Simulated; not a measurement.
# LuRb2O4Br, PBEsol: a self-consistent calculation at fixed positions

Program: an electronic-structure code (development build), plane waves with its own PAW datasets. The cell is a known structure type with other elements put in, at an estimated volume, with no exact symmetry. It was generated, and needn't be a real material.

## Input

Lengths are in Å, energies in eV and positions fractional. Keys for the starting density, mixing and convergence are left out.

```yaml
crystal:
  lattice:
    - [3.96702044, 0.01539064, -0.04547612]
    - [0.01539064, 4.07340482, -0.00249856]
    - [-0.10798453, -0.00593309, 9.12689354]
  atoms:
    - { symbol: Lu, position: [0.001603, 0.011312, 0.99393] }
    - { symbol: Rb, position: [0.497713, 0.497991, 0.729757] }
    - { symbol: Rb, position: [0.491987, 0.489733, 0.27498] }
    - { symbol: O, position: [0.503979, 0.996399, 0.851743] }
    - { symbol: O, position: [0.992903, 0.500621, 0.855447] }
    - { symbol: O, position: [0.503953, 0.007765, 0.143227] }
    - { symbol: O, position: [0.997931, 0.498154, 0.146528] }
    - { symbol: Br, position: [0.992081, 0.004757, 0.499753] }
kpoints:
  mp_grid: { grid: [5, 5, 2], shift: [0.0, 0.5, 0.0] }
magnetization:
  spin_polarized: false
scf:
  occupations: { method: fermi_dirac }
  lower_state_search: "off"
hamiltonian:
  pseudopotentials: { kind: paw }
  xc: pbesol
basis:
  ecutwfc: 420
```

## Result

- Free energy: -26022.3756 eV per cell, -3252.7970 eV per atom (its zero depends on the PAW datasets)
- Energy extrapolated to zero smearing: -26022.1834 eV per cell
- Valence electrons: 74
- k-points at the start of the run: 26
- Spin: not polarised

Electrons near each atom are the smooth valence density's integral over a sphere (radii in Å: Lu 1.40, Rb 1.40, O 0.95, Br 1.40). The spheres may overlap, only waves up to 11 Å⁻¹ are summed, and the values aren't ionic charges.

| Atom | Electrons |
|---|---|
| Lu 1 | 22.80 |
| Rb 2 | 7.72 |
| Rb 3 | 7.69 |
| O 4 | 5.47 |
| O 5 | 5.47 |
| O 6 | 5.44 |
| O 7 | 5.43 |
| Br 8 | 5.94 |

Long-wave Fourier components of the smooth valence density, as its integral over the cell times exp(-iG·r), in electrons:

| h k l | d, Å | Re | Im |
|---|---|---|---|
| 0 0 1 | 9.125 | 29.2 | 1.00 |
| 0 0 2 | 4.562 | 7.91 | 1.90 |
| 0 1 0 | 4.073 | 12.7 | -2.15 |
| 1 0 0 | 3.966 | 12.6 | 0.20 |
| 0 1 -1 | 3.721 | 17.2 | -2.10 |
| 0 1 1 | 3.718 | 16.0 | -0.47 |
| 1 0 -1 | 3.669 | 16.9 | -0.56 |
| 1 0 1 | 3.607 | 16.2 | 0.55 |
| 0 0 3 | 3.042 | 1.36 | 1.58 |
| 0 1 -2 | 3.040 | 28.5 | -1.97 |
| 0 1 2 | 3.037 | 28.0 | -0.01 |
| 1 0 -2 | 3.028 | 28.3 | -1.08 |
| 1 0 2 | 2.959 | 27.6 | 1.28 |
| 1 1 0 | 2.853 | 9.82 | -0.71 |

This state isn't known to be the ground state.
